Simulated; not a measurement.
# CuMnF2, r2SCAN: a self-consistent calculation at fixed positions

Program: an electronic-structure code (development build), plane waves with its own PAW datasets. The cell is a known structure type with other elements put in, at an estimated volume. It was generated, and needn't be a real material.

## Input

Lengths are in Å, energies in eV and positions fractional. Keys for the starting density, mixing and convergence are left out.

```yaml
crystal:
  lattice:
    - [0.0, 2.99885915, 0.0]
    - [2.87511959, -1.49942957, 0.0]
    - [1.54592052, 0.0, -5.93486101]
  atoms:
    - { symbol: Cu, position: [0.5, 0.0, 0.5] }
    - { symbol: Mn, position: [0.0, 0.0, 0.0] }
    - { symbol: F, position: [0.416, 0.832, 0.857] }
    - { symbol: F, position: [0.584, 0.168, 0.143] }
kpoints:
  mp_grid: { grid: [7, 6, 3], shift: [0.0, 0.0, 0.5] }
magnetization:
  spin_polarized: false
scf:
  occupations: { method: gaussian, width: 0.203 }
  lower_state_search: "off"
hamiltonian:
  pseudopotentials: { kind: paw }
  xc: r2scan
basis:
  ecutwfc: 500
```

## Result

- Free energy: -12150.9076 eV per cell, -3037.7269 eV per atom (its zero depends on the PAW datasets)
- Energy extrapolated to zero smearing: -12150.8585 eV per cell
- Valence electrons: 48
- k-points at the start of the run: 64
- Spin: not polarised

Electrons near each atom are the smooth valence density's integral over a sphere (radii in Å: Cu 1.40, Mn 1.40, F 0.96). The spheres may overlap, only waves up to 11 Å⁻¹ are summed, and the values aren't ionic charges.

| Atom | Electrons |
|---|---|
| Cu 1 | 18.16 |
| Mn 2 | 15.46 |
| F 3 | 6.86 |
| F 4 | 6.86 |

Long-wave Fourier components of the smooth valence density, as its integral over the cell times exp(-iG·r), in electrons:

| h k l | d, Å | Re | Im |
|---|---|---|---|
| 0 0 1 | 5.935 | 3.91 | 0.00 |
| 0 0 2 | 2.967 | 22.5 | 0.00 |
| 0 1 1 | 2.806 | -7.98 | 0.00 |
| 0 1 0 | 2.782 | 29.2 | 0.00 |
| 1 0 0 | 2.640 | -12.8 | 0.00 |
| 1 -1 0 | 2.640 | -12.8 | 0.00 |
| 1 0 1 | 2.527 | 21.3 | 0.00 |
| 1 -1 -1 | 2.527 | 21.3 | 0.00 |
| 0 1 2 | 2.346 | 12.8 | 0.00 |
| 1 0 -1 | 2.312 | 12.9 | 0.00 |
| 1 -1 1 | 2.312 | 12.9 | 0.00 |
| 0 1 -1 | 2.306 | 5.05 | 0.00 |
| 1 0 2 | 2.101 | 1.77 | 0.00 |
| 1 -1 -2 | 2.101 | 1.77 | 0.00 |

This state isn't known to be the ground state.
